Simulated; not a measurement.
# CH4, PBE0: a self-consistent calculation at fixed positions

Program: an electronic-structure code (development build), plane waves with its own PAW datasets. The system is an isolated atom, molecule or cluster in a periodic box.

## Input

Lengths are in Å, energies in eV and positions fractional. Keys for the starting density, mixing and convergence are left out.

```yaml
crystal:
  lattice:
    - [11.48836, 0.0, 0.0]
    - [0.0, 11.398102, 0.0]
    - [0.0, 0.0, 11.492606]
  atoms:
    - { symbol: C, position: [0.511948766, 0.502725466, 0.515908237] }
    - { symbol: H, position: [0.430934231, 0.471964858, 0.541834793] }
    - { symbol: H, position: [0.550970676, 0.565653315, 0.569224983] }
    - { symbol: H, position: [0.499984384, 0.546705618, 0.430775017] }
    - { symbol: H, position: [0.569065769, 0.434346685, 0.502091597] }
kpoints:
  mp_grid: { grid: [1, 1, 1], shift: [0, 0, 0] }
magnetization:
  spin_polarized: true
scf:
  occupations: { method: gaussian, width: 0.0573 }
hamiltonian:
  pseudopotentials: { kind: paw }
  xc: pbe0
total_charge: 1
basis:
  ecutwfc: 420
```

## Result

- Free energy: -303.7828 eV per cell, -60.7566 eV per atom (its zero depends on the PAW datasets)
- Valence electrons: 7
- k-points at the start of the run: 1
- Spin: collinear
- Total spin moment of the cell: about 1.0 μB

Electrons near each atom are the smooth valence density's integral over a sphere (radii in Å: C 1.06, H 0.66). The spheres may overlap, only waves up to 11 Å⁻¹ are summed, and the values aren't ionic charges. The spin moments are the program's own, from other spheres that don't overlap.

| Atom | Electrons | Spin moment, μB |
|---|---|---|
| C 1 | 4.55 | 0.10 |
| H 2 | 0.89 | 0.02 |
| H 3 | 0.86 | 0.04 |
| H 4 | 0.62 | 0.23 |
| H 5 | 0.93 | 0.00 |

Long-wave Fourier components of the smooth valence density, as its integral over the cell times exp(-iG·r), in electrons:

| h k l | d, Å | Re | Im |
|---|---|---|---|
| 0 0 1 | 11.493 | -6.65 | 0.65 |
| 1 0 0 | 11.488 | -6.60 | 0.54 |
| 0 1 0 | 11.398 | -6.62 | 0.09 |
| 1 0 1 | 8.125 | 6.23 | -1.11 |
| 1 0 -1 | 8.125 | 6.32 | 0.09 |
| 0 1 1 | 8.093 | 6.26 | -0.67 |
| 0 1 -1 | 8.093 | 6.34 | 0.55 |
| 1 1 0 | 8.091 | 6.23 | -0.59 |
| 1 -1 0 | 8.091 | 6.27 | -0.37 |
| 1 1 1 | 6.616 | -5.86 | 1.06 |
| 1 1 -1 | 6.616 | -6.00 | 0.02 |
| 1 -1 1 | 6.616 | -5.95 | 0.99 |
| 1 -1 -1 | 6.616 | -5.95 | -0.23 |
| 0 0 2 | 5.746 | 5.71 | -1.17 |

This state isn't known to be the ground state.
